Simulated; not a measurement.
# Pt4Ge4, r2SCANh: a self-consistent calculation at fixed positions

Program: an electronic-structure code (development build), plane waves with its own PAW datasets. The cell matches entry 2107071 of the Crystallography Open Database, at 1.047 times its volume per atom.

## Input

Lengths are in Å, energies in eV and positions fractional. Keys for the starting density, mixing and convergence are left out.

```yaml
crystal:
  lattice:
    - [5.806996, 0.0, 0.0]
    - [0.0, 3.753884, 0.0]
    - [0.0, 0.0, 6.177612]
  atoms:
    - { symbol: Pt, position: [0.9995, 0.25, 0.1908] }
    - { symbol: Pt, position: [0.5005, 0.75, 0.6908] }
    - { symbol: Pt, position: [0.4995, 0.25, 0.3092] }
    - { symbol: Pt, position: [0.0005, 0.75, 0.8092] }
    - { symbol: Ge, position: [0.185, 0.25, 0.59] }
    - { symbol: Ge, position: [0.315, 0.75, 0.09] }
    - { symbol: Ge, position: [0.685, 0.25, 0.91] }
    - { symbol: Ge, position: [0.815, 0.75, 0.41] }
kpoints:
  mp_grid: { grid: [2, 3, 2], shift: [0, 0, 0] }
magnetization:
  spin_polarized: false
scf:
  occupations: { method: gaussian, width: 0.098 }
hamiltonian:
  pseudopotentials: { kind: paw }
  xc: r2scanh
basis:
  ecutwfc: 500
```

## Result

The hybrid ran on the mesh above. Its free energy and density were then corrected to a 3×5×3 mesh, by adding the change that an r2SCAN run showed between the two meshes.

- Free energy: -67355.4733 eV per cell, -8419.4342 eV per atom (its zero depends on the PAW datasets)
- Valence electrons: 128
- k-points at the start of the run: 8
- Spin: not polarised

Electrons near each atom are the smooth valence density's integral over a sphere (radii in Å: Pt 1.40, Ge 1.40). The spheres may overlap, only waves up to 11 Å⁻¹ are summed, and the values aren't ionic charges.

| Atom | Electrons |
|---|---|
| Pt 1 | 17.16 |
| Pt 2 | 17.16 |
| Pt 3 | 17.16 |
| Pt 4 | 17.16 |
| Ge 5 | 13.08 |
| Ge 6 | 13.08 |
| Ge 7 | 13.08 |
| Ge 8 | 13.08 |

Long-wave Fourier components of the smooth valence density, as its integral over the cell times exp(-iG·r), in electrons:

| h k l | d, Å | Re | Im |
|---|---|---|---|
| 1 0 1 | 4.231 | 4.93 | 0.00 |
| 1 0 -1 | 4.231 | 4.93 | 0.00 |
| 0 1 1 | 3.208 | -21.6 | 0.00 |
| 0 1 -1 | 3.208 | 21.6 | 0.00 |
| 0 0 2 | 3.089 | -16.3 | 0.00 |
| 2 0 0 | 2.904 | 16.3 | 0.00 |
| 1 1 1 | 2.808 | 28.7 | 0.00 |
| 1 1 -1 | 2.808 | 28.7 | 0.00 |
| 1 -1 1 | 2.808 | -28.7 | 0.00 |
| 1 -1 -1 | 2.808 | -28.7 | 0.00 |
| 1 0 2 | 2.727 | -30.1 | 0.00 |
| 1 0 -2 | 2.727 | 30.1 | 0.00 |
| 2 0 1 | 2.628 | 14.2 | 0.00 |
| 2 0 -1 | 2.628 | -14.2 | 0.00 |

This state isn't known to be the ground state.
